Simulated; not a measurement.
# O8Ag4Ga4Si, a composed functional: a self-consistent calculation at fixed positions

Program: an electronic-structure code (development build), plane waves with its own PAW datasets. The cell is a crystal's, with a point defect. It was generated, and needn't be a real material.

## Input

Lengths are in Å, energies in eV and positions fractional. Keys for the starting density, mixing and convergence are left out.

```yaml
crystal:
  lattice:
    - [4.766107, 2.773864, 0.009204]
    - [-1.578691, 2.756525, 0.00295]
    - [3.185162, 0.029943, 12.8615]
  atoms:
    - { symbol: O, position: [0.175713, 0.517198, 0.072474] }
    - { symbol: O, position: [0.642938, 0.995647, 0.08139] }
    - { symbol: O, position: [0.021433, 0.343843, 0.58283] }
    - { symbol: O, position: [0.524435, 0.833138, 0.571131] }
    - { symbol: O, position: [0.46725, 0.270276, 0.404069] }
    - { symbol: O, position: [0.960526, 0.739074, 0.416977] }
    - { symbol: O, position: [0.388122, 0.968553, 0.920584] }
    - { symbol: O, position: [0.905885, 0.537985, 0.91272] }
    - { symbol: Ag, position: [0.076252, 0.577541, 0.249128] }
    - { symbol: Ag, position: [0.551102, 0.07489, 0.243832] }
    - { symbol: Ag, position: [0.450165, 0.893775, 0.756997] }
    - { symbol: Ag, position: [0.954941, 0.342299, 0.759343] }
    - { symbol: Ga, position: [0.002303, 0.040212, 0.001748] }
    - { symbol: Ga, position: [0.520808, 0.5033, 0.010367] }
    - { symbol: Ga, position: [0.277384, 0.773692, 0.509037] }
    - { symbol: Ga, position: [0.770194, 0.300354, 0.506429] }
    - { symbol: Si, position: [0.128768, 0.243471, 0.411292] }
kpoints:
  mp_grid: { grid: [4, 6, 2], shift: [0.0, 0.5, 0.0] }
magnetization:
  spin_polarized: false
scf:
  occupations: { method: gaussian, width: 0.031 }
  lower_state_search: "off"
hamiltonian:
  pseudopotentials: { kind: paw }
  xc:
    exchange: { pbe: { weight: 1.0, kappa: 0.695, mu: 0.2336 } }
    correlation: pbesol
basis:
  ecutwfc: 420
```

## Result

- Free energy: -50787.3700 eV per cell, -2987.4924 eV per atom (its zero depends on the PAW datasets)
- Energy extrapolated to zero smearing: -50787.3673 eV per cell
- Valence electrons: 180
- k-points at the start of the run: 24
- Spin: not polarised

Electrons near each atom are the smooth valence density's integral over a sphere (radii in Å: O 0.95, Ag 1.40, Ga 1.40, Si 1.40). The spheres may overlap, only waves up to 11 Å⁻¹ are summed, and the values aren't ionic charges.

| Atom | Electrons |
|---|---|
| O 1 | 5.65 |
| O 2 | 5.69 |
| O 3 | 5.66 |
| O 4 | 5.73 |
| O 5 | 5.69 |
| O 6 | 5.86 |
| O 7 | 5.60 |
| O 8 | 5.64 |
| Ag 9 | 18.08 |
| Ag 10 | 18.13 |
| Ag 11 | 17.95 |
| Ag 12 | 18.06 |
| Ga 13 | 12.21 |
| Ga 14 | 12.45 |
| Ga 15 | 13.11 |
| Ga 16 | 12.75 |
| Si 17 | 5.07 |

Long-wave Fourier components of the smooth valence density, as its integral over the cell times exp(-iG·r), in electrons:

| h k l | d, Å | Re | Im |
|---|---|---|---|
| 0 0 1 | 12.858 | -0.08 | -2.09 |
| 0 0 2 | 6.429 | 2.65 | 2.07 |
| 1 0 1 | 5.396 | -4.38 | 3.86 |
| 1 0 0 | 5.388 | -0.12 | -4.29 |
| 1 0 2 | 4.645 | 2.32 | 7.18 |
| 1 0 -1 | 4.631 | 0.86 | -1.19 |
| 0 0 3 | 4.286 | -5.32 | -0.91 |
| 1 0 3 | 3.768 | 2.58 | -0.52 |
| 1 0 -2 | 3.755 | -0.40 | -1.64 |
| 0 0 4 | 3.215 | 71.3 | -10.5 |
| 0 1 0 | 3.153 | 0.41 | -2.79 |
| 0 1 -1 | 3.152 | 1.22 | -3.38 |
| 1 0 4 | 3.062 | -1.55 | 0.70 |
| 1 0 -3 | 3.053 | -0.49 | -2.06 |

This state isn't known to be the ground state.
